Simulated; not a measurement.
# V4O4Cl4, r2SCAN: a self-consistent calculation at fixed positions

Program: an electronic-structure code (development build), plane waves with its own PAW datasets. The cell is a slab in vacuum. It was generated, and needn't be a real material.

## Input

Lengths are in Å, energies in eV and positions fractional. Keys for the starting density, mixing and convergence are left out.

```yaml
crystal:
  lattice:
    - [3.213893, 0.0, 0.0]
    - [0.125803, -3.816108, 0.0]
    - [0.0, 0.0, 23.920292]
  atoms:
    - { symbol: V, position: [0.28727, 0.239879, 0.200988] }
    - { symbol: V, position: [0.35502, 0.228202, 0.551099] }
    - { symbol: V, position: [0.800067, 0.752497, 0.143426] }
    - { symbol: V, position: [0.832567, 0.760257, 0.478244] }
    - { symbol: O, position: [0.767411, 0.245632, 0.156606] }
    - { symbol: O, position: [0.844342, 0.209794, 0.496626] }
    - { symbol: O, position: [0.282941, 0.73265, 0.188297] }
    - { symbol: O, position: [0.342002, 0.723198, 0.531573] }
    - { symbol: Cl, position: [0.791258, 0.254257, 0.281894] }
    - { symbol: Cl, position: [0.825837, 0.220908, 0.620183] }
    - { symbol: Cl, position: [0.230287, 0.761027, 0.060232] }
    - { symbol: Cl, position: [0.323265, 0.751325, 0.397421] }
kpoints:
  mp_grid: { grid: [6, 5, 1], shift: [0.5, 0.0, 0.0] }
magnetization:
  spin_polarized: false
scf:
  occupations: { method: fermi_dirac }
  lower_state_search: "off"
hamiltonian:
  pseudopotentials: { kind: paw }
  xc: r2scan
basis:
  ecutwfc: 500
```

## Result

- Free energy: -18287.7545 eV per cell, -1523.9795 eV per atom (its zero depends on the PAW datasets)
- Energy extrapolated to zero smearing: -18287.5086 eV per cell
- Valence electrons: 104
- k-points at the start of the run: 15
- Spin: not polarised

Electrons near each atom are the smooth valence density's integral over a sphere (radii in Å: V 1.40, O 0.95, Cl 1.28). The spheres may overlap, only waves up to 11 Å⁻¹ are summed, and the values aren't ionic charges.

| Atom | Electrons |
|---|---|
| V 1 | 13.00 |
| V 2 | 12.73 |
| V 3 | 12.95 |
| V 4 | 12.71 |
| O 5 | 5.89 |
| O 6 | 5.83 |
| O 7 | 5.88 |
| O 8 | 5.80 |
| Cl 9 | 6.20 |
| Cl 10 | 6.32 |
| Cl 11 | 6.19 |
| Cl 12 | 6.19 |

Long-wave Fourier components of the smooth valence density, as its integral over the cell times exp(-iG·r), in electrons:

| h k l | d, Å | Re | Im |
|---|---|---|---|
| 0 0 1 | 23.920 | -24.8 | -38.3 |
| 0 0 2 | 11.960 | 14.8 | -37.2 |
| 0 0 3 | 7.973 | -46.8 | 9.64 |
| 0 0 4 | 5.980 | 5.77 | 8.94 |
| 0 0 5 | 4.784 | 1.84 | 14.2 |
| 0 0 6 | 3.987 | 18.0 | -7.53 |
| 0 1 0 | 3.816 | 3.76 | 0.18 |
| 0 1 1 | 3.768 | 2.54 | 6.68 |
| 0 1 -1 | 3.768 | -7.44 | 5.97 |
| 0 1 2 | 3.635 | -4.84 | 11.7 |
| 0 1 -2 | 3.635 | 9.41 | 14.6 |
| 0 1 3 | 3.442 | 27.0 | -4.34 |
| 0 1 -3 | 3.442 | -29.9 | -5.28 |
| 0 0 7 | 3.417 | -2.60 | -9.19 |

This state isn't known to be the ground state.
